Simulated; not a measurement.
# Ta2Te8, a composed functional: a self-consistent calculation at fixed positions

Program: an electronic-structure code (development build), plane waves with its own PAW datasets. The cell matches entry 1534271 of the Crystallography Open Database, at 0.985 times its volume per atom.

## Input

Lengths are in Å, energies in eV and positions fractional. Keys for the starting density, mixing and convergence are left out.

```yaml
crystal:
  lattice:
    - [6.482026, 0.0, 0.0]
    - [0.0, 6.482026, 0.0]
    - [0.0, 0.0, 6.775578]
  atoms:
    - { symbol: Ta, position: [0.0, 0.0, 0.2245] }
    - { symbol: Ta, position: [0.0, 0.0, 0.7245] }
    - { symbol: Te, position: [0.144, 0.328, 0.0] }
    - { symbol: Te, position: [0.672, 0.144, 0.0] }
    - { symbol: Te, position: [0.856, 0.672, 0.0] }
    - { symbol: Te, position: [0.328, 0.856, 0.0] }
    - { symbol: Te, position: [0.856, 0.328, 0.5] }
    - { symbol: Te, position: [0.328, 0.144, 0.5] }
    - { symbol: Te, position: [0.144, 0.672, 0.5] }
    - { symbol: Te, position: [0.672, 0.856, 0.5] }
kpoints:
  mp_grid: { grid: [3, 3, 3], shift: [0.5, 0.5, 0.5] }
magnetization:
  spin_polarized: false
scf:
  occupations: { method: fermi_dirac }
  lower_state_search: "off"
hamiltonian:
  pseudopotentials: { kind: paw }
  xc: { exchange: r2scan, correlation: pbe }
basis:
  ecutwfc: 500
```

## Result

- Free energy: -75841.9971 eV per cell, -7584.1997 eV per atom (its zero depends on the PAW datasets)
- Energy extrapolated to zero smearing: -75841.9534 eV per cell
- Valence electrons: 154
- k-points at the start of the run: 6
- Spin: not polarised

Electrons near each atom are the smooth valence density's integral over a sphere (radii in Å: Ta 1.40, Te 1.40). The spheres may overlap, only waves up to 11 Å⁻¹ are summed, and the values aren't ionic charges.

| Atom | Electrons |
|---|---|
| Ta 1 | 11.14 |
| Ta 2 | 11.14 |
| Te 3 | 14.14 |
| Te 4 | 14.14 |
| Te 5 | 14.14 |
| Te 6 | 14.14 |
| Te 7 | 14.14 |
| Te 8 | 14.14 |
| Te 9 | 14.14 |
| Te 10 | 14.14 |

Long-wave Fourier components of the smooth valence density, as its integral over the cell times exp(-iG·r), in electrons:

| h k l | d, Å | Re | Im |
|---|---|---|---|
| 0 1 0 | 6.482 | 30.1 | 0.00 |
| 1 0 0 | 6.482 | 30.1 | 0.00 |
| 1 1 0 | 4.583 | -9.81 | 0.00 |
| 1 -1 0 | 4.583 | -9.81 | 0.00 |
| 0 0 2 | 3.388 | 68.3 | -4.76 |
| 0 2 0 | 3.241 | -17.6 | 0.00 |
| 2 0 0 | 3.241 | -17.6 | 0.00 |
| 0 1 2 | 3.002 | -6.93 | -4.20 |
| 0 1 -2 | 3.002 | -6.93 | 4.20 |
| 1 0 2 | 3.002 | -6.93 | -4.20 |
| 1 0 -2 | 3.002 | -6.93 | 4.20 |
| 1 2 0 | 2.899 | 3.84 | 0.00 |
| 1 -2 0 | 2.899 | 3.84 | 0.00 |
| 2 1 0 | 2.899 | 3.84 | 0.00 |

This state isn't known to be the ground state.
